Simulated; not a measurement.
# Gd4In4Rh4, PBE: a self-consistent calculation at fixed positions

Program: an electronic-structure code (development build), plane waves with its own PAW datasets. The cell is disordered. It was generated, and needn't be a real material.

## Input

Lengths are in Å, energies in eV and positions fractional. Keys for the starting density, mixing and convergence are left out.

```yaml
crystal:
  lattice:
    - [6.544445, 0.364336, 0.099468]
    - [-0.108008, 6.43689, -0.645456]
    - [0.549325, -0.742736, 6.51037]
  atoms:
    - { symbol: Gd, position: [0.15213, 0.078501, 0.979269] }
    - { symbol: Gd, position: [0.772832, 0.562912, 0.704609] }
    - { symbol: Gd, position: [0.274879, 0.598169, 0.732953] }
    - { symbol: Gd, position: [0.976552, 0.673938, 0.247724] }
    - { symbol: In, position: [0.091549, 0.303083, 0.412687] }
    - { symbol: In, position: [0.377485, 0.457998, 0.107733] }
    - { symbol: In, position: [0.68785, 0.007345, 0.684486] }
    - { symbol: In, position: [0.530127, 0.23817, 0.446954] }
    - { symbol: Rh, position: [0.213458, 0.961317, 0.525346] }
    - { symbol: Rh, position: [0.758159, 0.318224, 0.032296] }
    - { symbol: Rh, position: [0.699615, 0.927313, 0.059339] }
    - { symbol: Rh, position: [0.543134, 0.716925, 0.398714] }
kpoints:
  mp_grid: { grid: [3, 3, 3], shift: [0.0, 0.0, 0.5] }
magnetization:
  spin_polarized: false
scf:
  occupations: { method: fermi_dirac }
  lower_state_search: "off"
hamiltonian:
  pseudopotentials: { kind: paw }
  xc: pbe
basis:
  ecutwfc: 420
```

## Result

- Free energy: -85304.7516 eV per cell, -7108.7293 eV per atom (its zero depends on the PAW datasets)
- Energy extrapolated to zero smearing: -85303.0947 eV per cell
- Valence electrons: 192
- k-points at the start of the run: 14
- Spin: not polarised

Electrons near each atom are the smooth valence density's integral over a sphere (radii in Å: Gd 1.40, In 1.40, Rh 1.40). The spheres may overlap, only waves up to 11 Å⁻¹ are summed, and the values aren't ionic charges.

| Atom | Electrons |
|---|---|
| Gd 1 | 15.93 |
| Gd 2 | 16.02 |
| Gd 3 | 16.01 |
| Gd 4 | 15.98 |
| In 5 | 11.77 |
| In 6 | 11.77 |
| In 7 | 11.64 |
| In 8 | 11.60 |
| Rh 9 | 16.21 |
| Rh 10 | 16.22 |
| Rh 11 | 16.14 |
| Rh 12 | 16.29 |

Long-wave Fourier components of the smooth valence density, as its integral over the cell times exp(-iG·r), in electrons:

| h k l | d, Å | Re | Im |
|---|---|---|---|
| 1 0 0 | 6.516 | -4.97 | 7.20 |
| 0 0 1 | 6.391 | -4.62 | -4.70 |
| 0 1 0 | 6.311 | -4.05 | 7.54 |
| 0 1 -1 | 5.075 | 4.73 | -16.1 |
| 1 0 1 | 4.816 | 11.0 | 13.2 |
| 1 1 0 | 4.672 | -0.86 | -5.34 |
| 1 -1 0 | 4.407 | 4.72 | 0.88 |
| 1 0 -1 | 4.346 | 9.11 | 19.2 |
| 1 -1 1 | 4.073 | 3.30 | 0.51 |
| 0 1 1 | 4.071 | 0.21 | -11.7 |
| 1 1 -1 | 3.939 | 3.28 | 2.78 |
| 1 1 1 | 3.624 | 16.0 | 22.4 |
| 1 -1 -1 | 3.303 | 5.09 | 14.2 |
| 2 0 0 | 3.258 | -30.3 | -25.3 |

This state isn't known to be the ground state.
